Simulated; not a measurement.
# N6Br6H24, a composed functional: a self-consistent calculation at fixed positions

Program: an electronic-structure code (development build), plane waves with its own PAW datasets. The cell is a slab in vacuum. It was generated, and needn't be a real material.

## Input

Lengths are in Å, energies in eV and positions fractional. Keys for the starting density, mixing and convergence are left out.

```yaml
crystal:
  lattice:
    - [3.974836, 0.0, 0.0]
    - [-0.048805, -5.62752, 0.0]
    - [0.0, 0.0, 33.06845295]
  atoms:
    - { symbol: "N", position: [0.006352, 0.077832, 0.25711202] }
    - { symbol: "N", position: [0.998923, 0.588537, 0.34448386] }
    - { symbol: "N", position: [0.977745, 0.0933, 0.42781349] }
    - { symbol: "N", position: [0.983151, 0.591747, 0.5124141] }
    - { symbol: "N", position: [0.951883, 0.070262, 0.59643151] }
    - { symbol: "N", position: [0.95449, 0.583185, 0.67915702] }
    - { symbol: Br, position: [0.500061, 0.574781, 0.25939544] }
    - { symbol: Br, position: [0.477577, 0.06866, 0.34221801] }
    - { symbol: Br, position: [0.464023, 0.556658, 0.43004002] }
    - { symbol: Br, position: [0.462946, 0.077216, 0.51270277] }
    - { symbol: Br, position: [0.462663, 0.578158, 0.59733183] }
    - { symbol: Br, position: [0.466114, 0.080697, 0.68228888] }
    - { symbol: H, position: [0.174732, 0.069751, 0.28600503] }
    - { symbol: H, position: [0.136079, 0.596488, 0.36913886] }
    - { symbol: H, position: [0.127723, 0.08442, 0.45290692] }
    - { symbol: H, position: [0.112734, 0.560796, 0.53775604] }
    - { symbol: H, position: [0.083562, 0.08429, 0.62123126] }
    - { symbol: H, position: [0.108358, 0.594317, 0.70889847] }
    - { symbol: H, position: [0.833069, 0.238513, 0.25704257] }
    - { symbol: H, position: [0.826129, 0.734783, 0.34262466] }
    - { symbol: H, position: [0.82714, 0.235747, 0.42264921] }
    - { symbol: H, position: [0.807633, 0.745744, 0.51193382] }
    - { symbol: H, position: [0.808921, 0.242579, 0.59646582] }
    - { symbol: H, position: [0.797067, 0.738859, 0.68089573] }
    - { symbol: H, position: [0.866027, 0.940057, 0.26054762] }
    - { symbol: H, position: [0.858005, 0.413152, 0.34406634] }
    - { symbol: H, position: [0.828821, 0.942024, 0.42670733] }
    - { symbol: H, position: [0.818076, 0.428561, 0.51234214] }
    - { symbol: H, position: [0.806964, 0.942795, 0.5981376] }
    - { symbol: H, position: [0.796947, 0.427454, 0.68195587] }
    - { symbol: H, position: [0.135516, 0.582334, 0.31504782] }
    - { symbol: H, position: [0.136146, 0.065885, 0.40331998] }
    - { symbol: H, position: [0.123163, 0.560218, 0.48575515] }
    - { symbol: H, position: [0.112008, 0.078943, 0.57018088] }
    - { symbol: H, position: [0.110015, 0.552707, 0.65516555] }
    - { symbol: H, position: [0.08321, 0.089632, 0.74295743] }
kpoints:
  mp_grid: { grid: [5, 3, 1], shift: [0.0, 0.5, 0.0] }
magnetization:
  spin_polarized: false
scf:
  occupations: { method: fermi_dirac }
  lower_state_search: "off"
hamiltonian:
  pseudopotentials: { kind: paw }
  xc: { exchange: r2scan, correlation: pbe }
efield:
  axis: 3
  dipole_correction: true
  amplitude: -0.251
basis:
  ecutwfc: 500
```

## Result

- Free energy: -19459.9096 eV per cell, -540.5530 eV per atom (its zero depends on the PAW datasets)
- Energy extrapolated to zero smearing: -19459.7705 eV per cell
- Valence electrons: 96
- k-points at the start of the run: 8
- Spin: not polarised

Electrons near each atom are the smooth valence density's integral over a sphere (radii in Å: N 1.02, Br 1.40, H 0.66). The spheres may overlap, only waves up to 11 Å⁻¹ are summed, and the values aren't ionic charges.

| Atom | Electrons |
|---|---|
| N 1 | 5.19 |
| N 2 | 5.52 |
| N 3 | 5.68 |
| N 4 | 5.53 |
| N 5 | 5.71 |
| N 6 | 5.48 |
| Br 7 | 5.96 |
| Br 8 | 6.13 |
| Br 9 | 6.16 |
| Br 10 | 6.15 |
| Br 11 | 6.16 |
| Br 12 | 6.06 |
| H 13 | 0.73 |
| H 14 | 1.02 |
| H 15 | 0.93 |
| H 16 | 0.98 |
| H 17 | 1.04 |
| H 18 | 0.72 |
| H 19 | 0.75 |
| H 20 | 0.84 |
| H 21 | 0.94 |
| H 22 | 0.77 |
| H 23 | 0.76 |
| H 24 | 0.82 |
| H 25 | 1.09 |
| H 26 | 0.76 |
| H 27 | 0.92 |
| H 28 | 0.78 |
| H 29 | 1.16 |
| H 30 | 0.84 |
| H 31 | 0.78 |
| H 32 | 0.91 |
| H 33 | 0.87 |
| H 34 | 0.83 |
| H 35 | 0.93 |
| H 36 | 0.46 |

Long-wave Fourier components of the smooth valence density, as its integral over the cell times exp(-iG·r), in electrons:

| h k l | d, Å | Re | Im |
|---|---|---|---|
| 0 0 1 | 33.069 | -59.5 | -9.26 |
| 0 0 2 | 16.534 | -1.22 | -0.56 |
| 0 0 3 | 11.023 | 17.7 | 9.51 |
| 0 0 4 | 8.267 | 1.39 | 0.77 |
| 0 0 5 | 6.614 | -8.58 | -9.69 |
| 0 1 0 | 5.628 | 0.47 | -0.57 |
| 0 1 1 | 5.548 | 0.24 | 0.32 |
| 0 1 -1 | 5.548 | 0.39 | 0.07 |
| 0 0 6 | 5.511 | -0.89 | -0.82 |
| 0 1 2 | 5.327 | -0.49 | -0.19 |
| 0 1 -2 | 5.327 | -1.34 | -0.04 |
| 0 1 3 | 5.012 | -1.11 | 1.38 |
| 0 1 -3 | 5.012 | 0.70 | 0.42 |
| 0 0 7 | 4.724 | 3.40 | 9.59 |

This state isn't known to be the ground state.
